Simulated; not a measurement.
# Co2B6V2, a composed functional: a self-consistent calculation at fixed positions

Program: an electronic-structure code (development build), plane waves with its own PAW datasets. The cell is a slab in vacuum. It was generated, and needn't be a real material.

## Input

Lengths are in Å, energies in eV and positions fractional. Keys for the starting density, mixing and convergence are left out.

```yaml
crystal:
  lattice:
    - [2.986263, 0.0, 0.0]
    - [-0.033628, -8.840867, 0.0]
    - [0.0, 0.0, 19.53028626]
  atoms:
    - { symbol: Co, position: [0.753272, 0.579817, 0.45580036] }
    - { symbol: Co, position: [0.294516, 0.441688, 0.54998333] }
    - { symbol: B, position: [0.725512, 0.711387, 0.52801029] }
    - { symbol: B, position: [0.225601, 0.332049, 0.47713205] }
    - { symbol: V, position: [0.725032, 0.196724, 0.56477853] }
    - { symbol: V, position: [0.255661, 0.868535, 0.43522148] }
    - { symbol: B, position: [0.693871, 0.370501, 0.47974813] }
    - { symbol: B, position: [0.24746, 0.687754, 0.53231477] }
    - { symbol: B, position: [0.794035, 0.981084, 0.51068883] }
    - { symbol: B, position: [0.268537, 0.073553, 0.49639075] }
kpoints:
  mp_grid: { grid: [6, 2, 1], shift: [0.0, 0.5, 0.0] }
magnetization:
  spin_polarized: false
scf:
  occupations: { method: fermi_dirac }
  lower_state_search: "off"
hamiltonian:
  pseudopotentials: { kind: paw }
  xc: { exchange: rpw86, correlation: pbe }
efield:
  axis: 3
  dipole_correction: true
  amplitude: -0.161
basis:
  ecutwfc: 420
```

## Result

- Free energy: -17116.0671 eV per cell, -1711.6067 eV per atom (its zero depends on the PAW datasets)
- Energy extrapolated to zero smearing: -17115.8396 eV per cell
- Valence electrons: 78
- k-points at the start of the run: 6
- Spin: not polarised

Electrons near each atom are the smooth valence density's integral over a sphere (radii in Å: Co 1.39, B 1.15, V 1.40). The spheres may overlap, only waves up to 11 Å⁻¹ are summed, and the values aren't ionic charges.

| Atom | Electrons |
|---|---|
| Co 1 | 16.97 |
| Co 2 | 17.22 |
| B 3 | 3.66 |
| B 4 | 3.76 |
| V 5 | 12.20 |
| V 6 | 11.99 |
| B 7 | 3.84 |
| B 8 | 3.48 |
| B 9 | 3.03 |
| B 10 | 3.11 |

Long-wave Fourier components of the smooth valence density, as its integral over the cell times exp(-iG·r), in electrons:

| h k l | d, Å | Re | Im |
|---|---|---|---|
| 0 0 1 | 19.530 | -73.3 | 1.07 |
| 0 0 2 | 9.765 | 60.4 | -1.86 |
| 0 1 0 | 8.841 | -17.1 | -0.64 |
| 0 1 1 | 8.054 | 26.9 | -1.71 |
| 0 1 -1 | 8.054 | 6.43 | 2.67 |
| 0 1 2 | 6.554 | -33.6 | 3.76 |
| 0 1 -2 | 6.554 | 3.17 | -3.92 |
| 0 0 3 | 6.510 | -42.1 | 2.18 |
| 0 1 3 | 5.242 | 35.8 | -5.03 |
| 0 1 -3 | 5.242 | -10.2 | 4.15 |
| 0 0 4 | 4.883 | 21.9 | -1.99 |
| 0 2 0 | 4.420 | 8.38 | 1.66 |
| 0 2 1 | 4.311 | -7.39 | -3.29 |
| 0 2 -1 | 4.311 | -9.32 | 0.66 |

This state isn't known to be the ground state.
